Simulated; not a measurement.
# Nd2Hg4, PBE +U: a self-consistent calculation at fixed positions

Program: an electronic-structure code (development build), plane waves with its own PAW datasets. The cell is a known structure type with other elements put in, at an estimated volume. It was generated, and needn't be a real material.

## Input

Lengths are in Å, energies in eV and positions fractional. Keys for the starting density, mixing and convergence are left out.

```yaml
crystal:
  lattice:
    - [2.4210098, 4.19331595, 0.0]
    - [7.2630314, -4.19331595, 0.0]
    - [0.0, 0.0, 3.58863624]
  atoms:
    - { symbol: Nd, position: [0.0, 0.0, 0.0] }
    - { symbol: Nd, position: [0.5, 0.5, 0.0] }
    - { symbol: Hg, position: [0.0, 0.3333, 0.5] }
    - { symbol: Hg, position: [0.5, 0.8333, 0.5] }
    - { symbol: Hg, position: [0.49995, 0.16665, 0.5] }
    - { symbol: Hg, position: [0.99995, 0.66665, 0.5] }
kpoints:
  mp_grid: { grid: [4, 2, 5], shift: [0.0, 0.0, 0.5] }
magnetization:
  spin_polarized: true
scf:
  occupations: { method: fermi_dirac }
hamiltonian:
  pseudopotentials: { kind: paw }
  xc: pbe
  hubbard:
    projectors: all-electron-ortho-atomic
    sites: [{ species: Nd, l: f, u_eff: 7.08 }]
basis:
  ecutwfc: 420
```

## Result

- Free energy: -69916.7458 eV per cell, -11652.7910 eV per atom (its zero depends on the PAW datasets)
- Energy extrapolated to zero smearing: -69916.6889 eV per cell
- Valence electrons: 108
- k-points at the start of the run: 22 (the crystal's symmetry wasn't imposed)
- Spin: collinear
- Total spin moment of the cell: about 6.9 μB

Electrons near each atom are the smooth valence density's integral over a sphere (radii in Å: Nd 1.40, Hg 1.40). The spheres may overlap, only waves up to 11 Å⁻¹ are summed, and the values aren't ionic charges. The spin moments are the program's own, from other spheres that don't overlap.

| Atom | Electrons | Spin moment, μB |
|---|---|---|
| Nd 1 | 11.44 | 3.21 |
| Nd 2 | 11.44 | 3.21 |
| Hg 3 | 18.73 | 0.01 |
| Hg 4 | 18.73 | 0.01 |
| Hg 5 | 18.73 | 0.01 |
| Hg 6 | 18.73 | 0.01 |

Long-wave Fourier components of the smooth valence density, as its integral over the cell times exp(-iG·r), in electrons:

| h k l | d, Å | Re | Im |
|---|---|---|---|
| 1 -1 0 | 4.193 | -12.9 | 0.00 |
| 0 2 0 | 4.193 | -12.9 | -0.01 |
| 1 1 0 | 4.193 | -12.9 | -0.01 |
| 0 0 1 | 3.589 | -41.3 | 0.00 |
| 1 -1 1 | 2.727 | 34.1 | 0.00 |
| 1 -1 -1 | 2.727 | 34.1 | 0.00 |
| 0 2 1 | 2.727 | 34.1 | 0.01 |
| 0 2 -1 | 2.727 | 34.1 | 0.01 |
| 1 1 1 | 2.727 | 34.1 | 0.01 |
| 1 1 -1 | 2.727 | 34.1 | 0.01 |
| 1 -3 0 | 2.421 | 49.5 | -0.01 |
| 2 0 0 | 2.421 | 49.5 | 0.01 |
| 1 3 0 | 2.421 | 49.5 | 0.03 |
| 2 -2 0 | 2.097 | -9.49 | 0.00 |

This state isn't known to be the ground state. An open f shell has many self-consistent states, and a run often ends in a higher one.
